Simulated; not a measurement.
# CsF, PBE with spin-orbit coupling: a self-consistent calculation at fixed positions

Program: an electronic-structure code (development build), plane waves with its own PAW datasets. The cell matches entry 9008621 of the Crystallography Open Database, at 1.047 times its volume per atom.

## Input

Lengths are in Å, energies in eV and positions fractional. Keys for the starting density, mixing and convergence are left out.

```yaml
crystal:
  lattice:
    - [0.0, 3.050347, 3.050347]
    - [3.050347, 0.0, 3.050347]
    - [3.050347, 3.050347, 0.0]
  atoms:
    - { symbol: Cs, position: [0.0, 0.0, 0.0] }
    - { symbol: F, position: [0.5, 0.5, 0.5] }
kpoints:
  mp_grid: { grid: [5, 5, 5], shift: [0.0, 0.0, 0.0] }
magnetization:
  noncollinear: true
  spin_orbit: true
scf:
  occupations: { method: fermi_dirac }
hamiltonian:
  pseudopotentials: { kind: paw_fr }
  xc: pbe
basis:
  ecutwfc: 420
```

## Result

- Free energy: -6485.8817 eV per cell, -3242.9408 eV per atom (its zero depends on the PAW datasets)
- Energy extrapolated to zero smearing: -6485.8817 eV per cell
- Valence electrons: 16
- k-points at the start of the run: 10
- Spin: spinor wavefunctions, with every site's spin moment under 0.01 μB

Electrons near each atom are the smooth valence density's integral over a sphere (radii in Å: Cs 1.40, F 0.96). The spheres may overlap, only waves up to 11 Å⁻¹ are summed, and the values aren't ionic charges.

| Atom | Electrons |
|---|---|
| Cs 1 | 6.70 |
| F 2 | 6.66 |

Long-wave Fourier components of the smooth valence density, as its integral over the cell times exp(-iG·r), in electrons:

| h k l | d, Å | Re | Im |
|---|---|---|---|
| 0 1 0 | 3.522 | -2.06 | 0.00 |
| 1 0 0 | 3.522 | -2.06 | 0.00 |
| 1 1 1 | 3.522 | -2.06 | 0.00 |
| 0 0 1 | 3.522 | -2.06 | 0.00 |
| 0 1 1 | 3.050 | 8.79 | 0.00 |
| 1 0 1 | 3.050 | 8.79 | 0.00 |
| 1 1 0 | 3.050 | 8.79 | 0.00 |
| 0 1 -1 | 2.157 | 5.30 | 0.00 |
| 1 0 -1 | 2.157 | 5.30 | 0.00 |
| 1 1 2 | 2.157 | 5.30 | 0.00 |
| 1 2 1 | 2.157 | 5.30 | 0.00 |
| 1 -1 0 | 2.157 | 5.30 | 0.00 |
| 2 1 1 | 2.157 | 5.30 | 0.00 |
| 0 1 2 | 1.839 | -3.31 | 0.00 |

This state isn't known to be the ground state.
